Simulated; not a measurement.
# SrGeHGa, r2SCAN: a self-consistent calculation at fixed positions

Program: an electronic-structure code (development build), plane waves with its own PAW datasets. The cell is a known structure type with other elements put in, at an estimated volume. It was generated, and needn't be a real material.

## Input

Lengths are in Å, energies in eV and positions fractional. Keys for the starting density, mixing and convergence are left out.

```yaml
crystal:
  lattice:
    - [4.362441, 0.0, 0.0]
    - [-2.18122, 3.777989, 0.0]
    - [0.0, 0.0, 5.051708]
  atoms:
    - { symbol: Sr, position: [0.0, 0.0, 0.0] }
    - { symbol: Ge, position: [0.3333, 0.6667, 0.4521] }
    - { symbol: H, position: [0.6667, 0.3333, 0.9366] }
    - { symbol: Ga, position: [0.6667, 0.3333, 0.6006] }
kpoints:
  mp_grid: { grid: [5, 5, 4], shift: [0.0, 0.0, 0.0] }
magnetization:
  spin_polarized: false
scf:
  occupations: { method: fermi_dirac, width: 0.117 }
  lower_state_search: "off"
hamiltonian:
  pseudopotentials: { kind: paw }
  xc: r2scan
basis:
  ecutwfc: 500
```

## Result

- Free energy: -11666.3783 eV per cell, -2916.5946 eV per atom (its zero depends on the PAW datasets)
- Energy extrapolated to zero smearing: -11666.3763 eV per cell
- Valence electrons: 38
- k-points at the start of the run: 33
- Spin: not polarised

Electrons near each atom are the smooth valence density's integral over a sphere (radii in Å: Sr 1.40, Ge 1.40, H 0.66, Ga 1.40). The spheres may overlap, only waves up to 11 Å⁻¹ are summed, and the values aren't ionic charges.

| Atom | Electrons |
|---|---|
| Sr 1 | 8.02 |
| Ge 2 | 12.95 |
| H 3 | 0.69 |
| Ga 4 | 12.16 |

Long-wave Fourier components of the smooth valence density, as its integral over the cell times exp(-iG·r), in electrons:

| h k l | d, Å | Re | Im |
|---|---|---|---|
| 0 0 1 | 5.052 | -12.6 | 3.37 |
| 1 0 0 | 3.778 | -5.20 | -0.01 |
| 0 1 0 | 3.778 | -5.20 | 0.01 |
| 1 -1 0 | 3.778 | -5.22 | 0.01 |
| 1 0 1 | 3.026 | 5.18 | 0.89 |
| 1 0 -1 | 3.026 | 20.1 | 3.62 |
| 0 1 1 | 3.026 | 20.1 | -3.62 |
| 0 1 -1 | 3.026 | 5.18 | -0.89 |
| 1 -1 1 | 3.026 | 20.1 | -3.62 |
| 1 -1 -1 | 3.026 | 5.19 | -0.88 |
| 0 0 2 | 2.526 | 13.7 | -2.50 |
| 1 1 0 | 2.181 | 18.5 | 0.00 |
| 2 -1 0 | 2.181 | 18.5 | 0.00 |
| 1 -2 0 | 2.181 | 18.5 | 0.00 |

This state isn't known to be the ground state.
